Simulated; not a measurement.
# Ba4Si2, PBE: a self-consistent calculation at fixed positions

Program: an electronic-structure code (development build), plane waves with its own PAW datasets. The cell is a known structure type with other elements put in, at an estimated volume. It was generated, and needn't be a real material.

## Input

Lengths are in Å, energies in eV and positions fractional. Keys for the starting density, mixing and convergence are left out.

```yaml
crystal:
  lattice:
    - [0.0, 5.095751, 0.0]
    - [5.095751, 0.0, 0.0]
    - [2.547875, 2.547875, -8.62205]
  atoms:
    - { symbol: Ba, position: [0.5, 0.0, 0.0] }
    - { symbol: Ba, position: [0.0, 0.5, 0.0] }
    - { symbol: Ba, position: [0.325, 0.325, 0.35] }
    - { symbol: Ba, position: [0.675, 0.675, 0.65] }
    - { symbol: Si, position: [0.136, 0.136, 0.728] }
    - { symbol: Si, position: [0.864, 0.864, 0.272] }
kpoints:
  mp_grid: { grid: [4, 4, 2], shift: [0.5, 0.5, 0.0] }
magnetization:
  spin_polarized: false
scf:
  occupations: { method: methfessel_paxton, width: 0.0144 }
  lower_state_search: "off"
hamiltonian:
  pseudopotentials: { kind: paw }
  xc: pbe
basis:
  ecutwfc: 420
```

## Result

- Free energy: -25070.5797 eV per cell, -4178.4300 eV per atom (its zero depends on the PAW datasets)
- Energy extrapolated to zero smearing: -25070.5797 eV per cell
- Valence electrons: 48
- k-points at the start of the run: 12
- Spin: not polarised

Electrons near each atom are the smooth valence density's integral over a sphere (radii in Å: Ba 1.40, Si 1.40). The spheres may overlap, only waves up to 11 Å⁻¹ are summed, and the values aren't ionic charges.

| Atom | Electrons |
|---|---|
| Ba 1 | 7.44 |
| Ba 2 | 7.44 |
| Ba 3 | 7.36 |
| Ba 4 | 7.36 |
| Si 5 | 3.02 |
| Si 6 | 3.02 |

Long-wave Fourier components of the smooth valence density, as its integral over the cell times exp(-iG·r), in electrons:

| h k l | d, Å | Re | Im |
|---|---|---|---|
| 0 0 1 | 8.622 | 6.06 | 0.00 |
| 0 1 0 | 4.887 | -2.15 | 0.00 |
| 0 1 1 | 4.887 | -2.15 | 0.00 |
| 1 0 0 | 4.887 | -2.15 | 0.00 |
| 1 0 1 | 4.887 | -2.15 | 0.00 |
| 0 0 2 | 4.311 | 3.13 | 0.00 |
| 0 1 2 | 3.813 | 6.46 | 0.00 |
| 0 1 -1 | 3.813 | 6.47 | 0.00 |
| 1 0 2 | 3.813 | 6.46 | 0.00 |
| 1 0 -1 | 3.813 | 6.47 | 0.00 |
| 1 -1 0 | 3.603 | 3.38 | 0.00 |
| 1 1 1 | 3.603 | 3.39 | 0.00 |
| 1 1 0 | 3.325 | -13.2 | 0.00 |
| 1 -1 1 | 3.325 | -13.2 | 0.00 |

This state isn't known to be the ground state.
